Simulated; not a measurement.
# Cu2Sr2Te2, a composed functional: a self-consistent calculation at fixed positions

Program: an electronic-structure code (development build), plane waves with its own PAW datasets. The cell is a known structure type with other elements put in, at an estimated volume. It was generated, and needn't be a real material.

## Input

Lengths are in Å, energies in eV and positions fractional. Keys for the starting density, mixing and convergence are left out.

```yaml
crystal:
  lattice:
    - [4.565249, 0.0, 0.0]
    - [0.0, 4.565249, 0.0]
    - [0.0, 0.0, 7.410713]
  atoms:
    - { symbol: Cu, position: [0.75, 0.25, 0.5] }
    - { symbol: Cu, position: [0.25, 0.75, 0.5] }
    - { symbol: Sr, position: [0.25, 0.25, 0.166] }
    - { symbol: Sr, position: [0.75, 0.75, 0.834] }
    - { symbol: Te, position: [0.25, 0.25, 0.723] }
    - { symbol: Te, position: [0.75, 0.75, 0.277] }
kpoints:
  mp_grid: { grid: [2, 2, 1], shift: [0, 0, 0] }
magnetization:
  spin_polarized: false
scf:
  occupations: { method: fermi_dirac, width: 0.0243 }
hamiltonian:
  pseudopotentials: { kind: paw }
  xc: { exchange: pbe, correlation: pbe, exx: { coeff: 0.343 } }
basis:
  ecutwfc: 420
```

## Result

The hybrid ran on the mesh above. Its free energy and density were then corrected to a 4×4×3 mesh, by adding the change that a PBE run showed between the two meshes.

- Free energy: -34316.9806 eV per cell, -5719.4968 eV per atom (its zero depends on the PAW datasets)
- Valence electrons: 90
- k-points at the start of the run: 3
- Spin: not polarised

Electrons near each atom are the smooth valence density's integral over a sphere (radii in Å: Cu 1.40, Sr 1.40, Te 1.40). The spheres may overlap, only waves up to 11 Å⁻¹ are summed, and the values aren't ionic charges.

| Atom | Electrons |
|---|---|
| Cu 1 | 18.35 |
| Cu 2 | 18.35 |
| Sr 3 | 8.03 |
| Sr 4 | 8.03 |
| Te 5 | 14.19 |
| Te 6 | 14.19 |

Long-wave Fourier components of the smooth valence density, as its integral over the cell times exp(-iG·r), in electrons:

| h k l | d, Å | Re | Im |
|---|---|---|---|
| 0 0 1 | 7.411 | -32.5 | 0.00 |
| 0 1 1 | 3.887 | 12.2 | 0.00 |
| 0 1 -1 | 3.887 | -12.2 | 0.00 |
| 1 0 1 | 3.887 | 12.2 | 0.00 |
| 1 0 -1 | 3.887 | -12.2 | 0.00 |
| 0 0 2 | 3.705 | 5.28 | 0.00 |
| 1 1 0 | 3.228 | 0.37 | 0.00 |
| 1 -1 0 | 3.228 | -0.37 | 0.00 |
| 1 1 1 | 2.959 | -30.6 | 0.00 |
| 1 1 -1 | 2.959 | -30.6 | 0.00 |
| 1 -1 1 | 2.959 | 30.6 | 0.00 |
| 1 -1 -1 | 2.959 | 30.6 | 0.00 |
| 0 1 2 | 2.877 | -13.6 | 0.00 |
| 0 1 -2 | 2.877 | 13.6 | 0.00 |

This state isn't known to be the ground state.
